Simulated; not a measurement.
# MgPbLi2, a composed functional: a self-consistent calculation at fixed positions

Program: an electronic-structure code (development build), plane waves with its own PAW datasets. The cell is strained, with displaced atoms. It was generated, and needn't be a real material.

## Input

Lengths are in Å, energies in eV and positions fractional. Keys for the starting density, mixing and convergence are left out.

```yaml
crystal:
  lattice:
    - [-0.081361, 3.631139, 3.39928]
    - [3.388964, 0.025279, 3.29264]
    - [3.323423, 3.458958, 0.09082]
  atoms:
    - { symbol: Mg, position: [0.975737, 0.037958, 0.993456] }
    - { symbol: Pb, position: [0.490001, 0.533663, 0.446578] }
    - { symbol: Li, position: [0.274428, 0.317128, 0.237084] }
    - { symbol: Li, position: [0.832347, 0.760637, 0.711505] }
kpoints:
  mp_grid: { grid: [3, 3, 3], shift: [0, 0, 0] }
magnetization:
  spin_polarized: false
scf:
  occupations: { method: fermi_dirac, width: 0.1032 }
hamiltonian:
  pseudopotentials: { kind: paw }
  xc:
    exchange: pbe
    correlation: pbe
    exx: { coeff: 0.427, omega: 0.241 }
basis:
  ecutwfc: 420
```

## Result

The hybrid ran on the mesh above. Its free energy and density were then corrected to a 5×5×5 mesh, by adding the change that a PBE run showed between the two meshes.

- Free energy: -14247.3486 eV per cell, -3561.8372 eV per atom (its zero depends on the PAW datasets)
- Valence electrons: 30
- k-points at the start of the run: 14
- Spin: not polarised

Electrons near each atom are the smooth valence density's integral over a sphere (radii in Å: Mg 1.40, Pb 1.40, Li 1.40). The spheres may overlap, only waves up to 11 Å⁻¹ are summed, and the values aren't ionic charges.

| Atom | Electrons |
|---|---|
| Mg 1 | 8.78 |
| Pb 2 | 12.14 |
| Li 3 | 2.78 |
| Li 4 | 2.77 |

Long-wave Fourier components of the smooth valence density, as the integral over the cell of the density times exp(-iG·r), in electrons:

| h k l | d, Å | Re | Im |
|---|---|---|---|
| 1 0 0 | 4.068 | -1.18 | 0.34 |
| 1 1 1 | 3.946 | -1.25 | -2.27 |
| 0 1 0 | 3.902 | -2.45 | 0.33 |
| 0 0 1 | 3.809 | -1.38 | -2.81 |
| 1 0 1 | 3.526 | 11.5 | 5.57 |
| 0 1 1 | 3.395 | 11.9 | -0.10 |
| 1 1 0 | 3.296 | 12.2 | 0.30 |
| 1 -1 0 | 2.499 | 14.8 | 3.81 |
| 2 1 1 | 2.480 | 14.4 | -0.09 |
| 1 1 2 | 2.395 | 14.3 | 1.95 |
| 1 0 -1 | 2.368 | 14.3 | -2.23 |
| 1 2 1 | 2.361 | 14.0 | -3.79 |
| 0 1 -1 | 2.341 | 13.7 | -5.84 |
| 2 0 1 | 2.167 | 0.62 | 0.33 |

This state isn't known to be the ground state.
